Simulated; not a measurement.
# Se2Ce2F2, r2SCAN: a self-consistent calculation at fixed positions

Program: an electronic-structure code (development build), plane waves with its own PAW datasets. The cell is a known structure type with other elements put in, at an estimated volume. It was generated, and needn't be a real material.

## Input

Lengths are in Å, energies in eV and positions fractional. Keys for the starting density, mixing and convergence are left out.

```yaml
crystal:
  lattice:
    - [4.230386, 0.0, 0.0]
    - [-2.115193, 3.663627, 0.0]
    - [-2.115193, 1.221209, 8.738004]
  atoms:
    - { symbol: Se, position: [0.3911, 0.6089, 0.1733] }
    - { symbol: Se, position: [0.6089, 0.3911, 0.8267] }
    - { symbol: Ce, position: [0.5, 0.5, 0.5] }
    - { symbol: F, position: [0.1673, 0.8327, 0.5019] }
    - { symbol: F, position: [0.8327, 0.1673, 0.4981] }
    - { symbol: Ce, position: [0.0, 0.0, 0.0] }
kpoints:
  mp_grid: { grid: [5, 5, 2], shift: [0.0, 0.0, 0.5] }
magnetization:
  spin_polarized: false
scf:
  occupations: { method: fermi_dirac }
  lower_state_search: standard
hamiltonian:
  pseudopotentials: { kind: paw }
  xc: r2scan
basis:
  ecutwfc: 500
```

## Result

- Free energy: -25767.1362 eV per cell, -4294.5227 eV per atom (its zero depends on the PAW datasets)
- Energy extrapolated to zero smearing: -25766.8732 eV per cell
- Valence electrons: 70
- k-points at the start of the run: 15
- Spin: not polarised

Electrons near each atom are the smooth valence density's integral over a sphere (radii in Å: Se 1.40, Ce 1.40, F 0.96). The spheres may overlap, only waves up to 11 Å⁻¹ are summed, and the values aren't ionic charges.

| Atom | Electrons |
|---|---|
| Se 1 | 15.26 |
| Se 2 | 15.26 |
| Ce 3 | 9.20 |
| F 4 | 6.76 |
| F 5 | 6.76 |
| Ce 6 | 9.31 |

Long-wave Fourier components of the smooth valence density, as its integral over the cell times exp(-iG·r), in electrons:

| h k l | d, Å | Re | Im |
|---|---|---|---|
| 0 0 1 | 8.738 | 0.52 | 0.00 |
| 0 0 2 | 4.369 | 11.9 | 0.00 |
| 1 -1 -1 | 3.628 | -13.0 | 0.00 |
| 0 1 0 | 3.628 | -13.0 | 0.00 |
| 1 0 0 | 3.628 | -13.0 | 0.00 |
| 1 0 -1 | 3.528 | 10.3 | 0.00 |
| 1 -1 0 | 3.528 | 10.3 | 0.00 |
| 0 1 1 | 3.528 | 10.3 | 0.00 |
| 0 1 -1 | 3.198 | -16.4 | 0.00 |
| 1 0 1 | 3.198 | -16.4 | 0.00 |
| 1 -1 -2 | 3.198 | -16.4 | 0.00 |
| 1 0 -2 | 3.003 | 26.8 | 0.00 |
| 0 1 2 | 3.003 | 26.8 | 0.00 |
| 1 -1 1 | 3.003 | 26.8 | 0.00 |

This state isn't known to be the ground state.
